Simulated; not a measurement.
# Ni2Cl4, r2SCAN: a self-consistent calculation at fixed positions

Program: an electronic-structure code (development build), plane waves with its own PAW datasets. The cell is a known structure type with other elements put in, at an estimated volume. It was generated, and needn't be a real material.

## Input

Lengths are in Å, energies in eV and positions fractional. Keys for the starting density, mixing and convergence are left out.

```yaml
crystal:
  lattice:
    - [5.75480168, 0.0, 0.0]
    - [0.0, 5.75480168, 0.0]
    - [0.0, 0.0, 3.78292854]
  atoms:
    - { symbol: Ni, position: [0.0, 0.0, 0.0], spin: 2.0 }
    - { symbol: Ni, position: [0.5, 0.5, 0.5], spin: -2.0 }
    - { symbol: Cl, position: [0.304, 0.304, 0.0] }
    - { symbol: Cl, position: [0.696, 0.696, 0.0] }
    - { symbol: Cl, position: [0.804, 0.196, 0.5] }
    - { symbol: Cl, position: [0.196, 0.804, 0.5] }
kpoints:
  mp_grid: { grid: [3, 3, 5], shift: [0.0, 0.0, 0.0] }
magnetization:
  spin_polarized: true
scf:
  occupations: { method: gaussian, width: 0.0242 }
hamiltonian:
  pseudopotentials: { kind: paw }
  xc: r2scan
basis:
  ecutwfc: 500
```

## Result

- Free energy: -16030.4266 eV per cell, -2671.7378 eV per atom (its zero depends on the PAW datasets)
- Energy extrapolated to zero smearing: -16030.4266 eV per cell
- Valence electrons: 64
- k-points at the start of the run: 12
- Spin: collinear
- Total spin moment of the cell: about 0.0 μB

Electrons near each atom are the smooth valence density's integral over a sphere (radii in Å: Ni 1.38, Cl 1.28). The spheres may overlap, only waves up to 11 Å⁻¹ are summed, and the values aren't ionic charges. The spin moments are the program's own, from other spheres that don't overlap.

| Atom | Electrons | Spin moment, μB |
|---|---|---|
| Ni 1 | 17.00 | 1.61 |
| Ni 2 | 17.00 | -1.61 |
| Cl 3 | 6.24 | -0.04 |
| Cl 4 | 6.24 | -0.04 |
| Cl 5 | 6.24 | 0.04 |
| Cl 6 | 6.24 | 0.04 |

Long-wave Fourier components of the smooth valence density, as its integral over the cell times exp(-iG·r), in electrons:

| h k l | d, Å | Re | Im |
|---|---|---|---|
| 1 1 0 | 4.069 | 32.0 | 0.00 |
| 1 -1 0 | 4.069 | 32.0 | 0.00 |
| 0 1 1 | 3.161 | 22.4 | 0.00 |
| 0 1 -1 | 3.161 | 22.4 | 0.00 |
| 1 0 1 | 3.161 | 22.4 | 0.00 |
| 1 0 -1 | 3.161 | 22.4 | 0.00 |
| 0 2 0 | 2.877 | 16.2 | 0.00 |
| 2 0 0 | 2.877 | 16.2 | 0.00 |
| 1 1 1 | 2.771 | -11.0 | 0.00 |
| 1 1 -1 | 2.771 | -11.0 | 0.00 |
| 1 -1 1 | 2.771 | 11.0 | 0.00 |
| 1 -1 -1 | 2.771 | 11.0 | 0.00 |
| 1 2 0 | 2.574 | 6.44 | 0.00 |
| 1 -2 0 | 2.574 | -6.44 | 0.00 |

This state isn't known to be the ground state.
